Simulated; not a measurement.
# Ag4Hg4I4S4, r2SCAN: a self-consistent calculation at fixed positions

Program: an electronic-structure code (development build), plane waves with its own PAW datasets. The cell matches entry 1509375 of the Crystallography Open Database, at 0.982 times its volume per atom.

## Input

Lengths are in Å, energies in eV and positions fractional. Keys for the starting density, mixing and convergence are left out.

```yaml
crystal:
  lattice:
    - [10.09665544, 0.0, 0.0]
    - [0.0, 4.61940498, 0.0]
    - [0.0, 0.0, 9.78874149]
  atoms:
    - { symbol: Ag, position: [0.0685, 0.0, 0.2062] }
    - { symbol: Ag, position: [0.4315, 0.0, 0.2062] }
    - { symbol: Ag, position: [0.5685, 0.0, 0.7938] }
    - { symbol: Ag, position: [0.9315, 0.0, 0.7938] }
    - { symbol: Hg, position: [0.0, 0.5, 0.5] }
    - { symbol: Hg, position: [0.5, 0.5, 0.5] }
    - { symbol: I, position: [0.25, 0.0, 0.47294] }
    - { symbol: I, position: [0.75, 0.0, 0.52706] }
    - { symbol: I, position: [0.25, 0.0, 0.99202] }
    - { symbol: I, position: [0.75, 0.0, 0.00798] }
    - { symbol: Hg, position: [0.25, 0.5, 0.75868] }
    - { symbol: Hg, position: [0.75, 0.5, 0.24132] }
    - { symbol: S, position: [0.0168, 0.5, 0.7406] }
    - { symbol: S, position: [0.4832, 0.5, 0.7406] }
    - { symbol: S, position: [0.5168, 0.5, 0.2594] }
    - { symbol: S, position: [0.9832, 0.5, 0.2594] }
kpoints:
  mp_grid: { grid: [2, 4, 2], shift: [0.0, 0.5, 0.5] }
magnetization:
  spin_polarized: false
scf:
  occupations: { method: fermi_dirac }
  lower_state_search: "off"
hamiltonian:
  pseudopotentials: { kind: paw }
  xc: r2scan
basis:
  ecutwfc: 500
```

## Result

- Free energy: -119466.9736 eV per cell, -7466.6858 eV per atom (its zero depends on the PAW datasets)
- Energy extrapolated to zero smearing: -119466.9736 eV per cell
- Valence electrons: 248
- k-points at the start of the run: 4
- Spin: not polarised

Electrons near each atom are the smooth valence density's integral over a sphere (radii in Å: Ag 1.40, Hg 1.40, I 1.40, S 1.32). The spheres may overlap, only waves up to 11 Å⁻¹ are summed, and the values aren't ionic charges.

| Atom | Electrons |
|---|---|
| Ag 1 | 18.01 |
| Ag 2 | 18.01 |
| Ag 3 | 18.01 |
| Ag 4 | 18.01 |
| Hg 5 | 18.65 |
| Hg 6 | 18.65 |
| I 7 | 15.10 |
| I 8 | 15.10 |
| I 9 | 15.13 |
| I 10 | 15.13 |
| Hg 11 | 18.65 |
| Hg 12 | 18.65 |
| S 13 | 5.47 |
| S 14 | 5.47 |
| S 15 | 5.47 |
| S 16 | 5.47 |

Long-wave Fourier components of the smooth valence density, as the integral over the cell of the density times exp(-iG·r), in electrons:

| h k l | d, Å | Re | Im |
|---|---|---|---|
| 0 0 1 | 9.789 | -17.0 | 0.00 |
| 1 0 1 | 7.028 | 6.59 | 0.00 |
| 1 0 -1 | 7.028 | -6.59 | 0.00 |
| 2 0 0 | 5.048 | 4.25 | 0.00 |
| 0 0 2 | 4.894 | -18.8 | 0.00 |
| 0 1 0 | 4.619 | 35.4 | 0.00 |
| 2 0 1 | 4.487 | -23.6 | 0.00 |
| 2 0 -1 | 4.487 | -23.6 | 0.00 |
| 1 0 2 | 4.404 | 0.98 | 0.00 |
| 1 0 -2 | 4.404 | -0.98 | 0.00 |
| 0 1 1 | 4.178 | 46.7 | 0.00 |
| 0 1 -1 | 4.178 | 46.7 | 0.00 |
| 1 1 1 | 3.860 | -57.5 | 0.00 |
| 1 1 -1 | 3.860 | 57.5 | 0.00 |

This state isn't known to be the ground state.
